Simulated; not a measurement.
# Y2Ni2O2P2, PBE: a self-consistent calculation at fixed positions

Program: an electronic-structure code (development build), plane waves with its own PAW datasets. The cell is a known structure type with other elements put in, at an estimated volume. It was generated, and needn't be a real material.

## Input

Lengths are in Å, energies in eV and positions fractional. Keys for the starting density, mixing and convergence are left out.

```yaml
crystal:
  lattice:
    - [3.994543, 0.0, 0.0]
    - [0.0, 3.994543, 0.0]
    - [0.0, 0.0, 7.996787]
  atoms:
    - { symbol: "Y", position: [0.25, 0.25, 0.1531] }
    - { symbol: "Y", position: [0.75, 0.75, 0.8469] }
    - { symbol: Ni, position: [0.75, 0.25, 0.5], spin: 2, spin_axis: [0.57483, -0.71321, 0.40113] }
    - { symbol: Ni, position: [0.25, 0.75, 0.5], spin: 2, spin_axis: [-0.5102, 0.8573, 0.06886] }
    - { symbol: O, position: [0.75, 0.25, 0.0] }
    - { symbol: O, position: [0.25, 0.75, 0.0] }
    - { symbol: P, position: [0.25, 0.25, 0.626] }
    - { symbol: P, position: [0.75, 0.75, 0.374] }
kpoints:
  mp_grid: { grid: [5, 5, 3], shift: [0.5, 0.5, 0.5] }
magnetization:
  noncollinear: true
  spin_orbit: false
scf:
  occupations: { method: fermi_dirac, width: 0.0308 }
hamiltonian:
  pseudopotentials: { kind: paw }
  xc: pbe
basis:
  ecutwfc: 420
```

## Result

- Free energy: -22033.3112 eV per cell, -2754.1639 eV per atom (its zero depends on the PAW datasets)
- Energy extrapolated to zero smearing: -22033.3047 eV per cell
- Valence electrons: 80
- k-points at the start of the run: 12
- Spin: spinor wavefunctions, with every site's spin moment under 0.01 μB

Electrons near each atom are the smooth valence density's integral over a sphere (radii in Å: Y 1.40, Ni 1.38, O 0.95, P 1.39). The spheres may overlap, only waves up to 11 Å⁻¹ are summed, and the values aren't ionic charges.

| Atom | Electrons |
|---|---|
| Y 1 | 8.78 |
| Y 2 | 8.78 |
| Ni 3 | 18.06 |
| Ni 4 | 18.06 |
| O 5 | 5.66 |
| O 6 | 5.66 |
| P 7 | 4.87 |
| P 8 | 4.87 |

Long-wave Fourier components of the smooth valence density, as its integral over the cell times exp(-iG·r), in electrons:

| h k l | d, Å | Re | Im |
|---|---|---|---|
| 0 0 1 | 7.997 | -17.8 | 0.00 |
| 0 0 2 | 3.998 | 36.1 | 0.00 |
| 0 1 1 | 3.574 | -6.71 | 0.00 |
| 0 1 -1 | 3.574 | 6.71 | 0.00 |
| 1 0 1 | 3.574 | -6.71 | 0.00 |
| 1 0 -1 | 3.574 | 6.71 | 0.00 |
| 0 1 2 | 2.826 | -12.2 | 0.00 |
| 0 1 -2 | 2.826 | 12.2 | 0.00 |
| 1 0 2 | 2.826 | -12.2 | 0.00 |
| 1 0 -2 | 2.826 | 12.2 | 0.00 |
| 1 1 0 | 2.825 | 22.3 | 0.00 |
| 1 -1 0 | 2.825 | -22.3 | 0.00 |
| 0 0 3 | 2.666 | -24.0 | 0.00 |
| 1 1 1 | 2.663 | -20.6 | 0.00 |

This state isn't known to be the ground state.
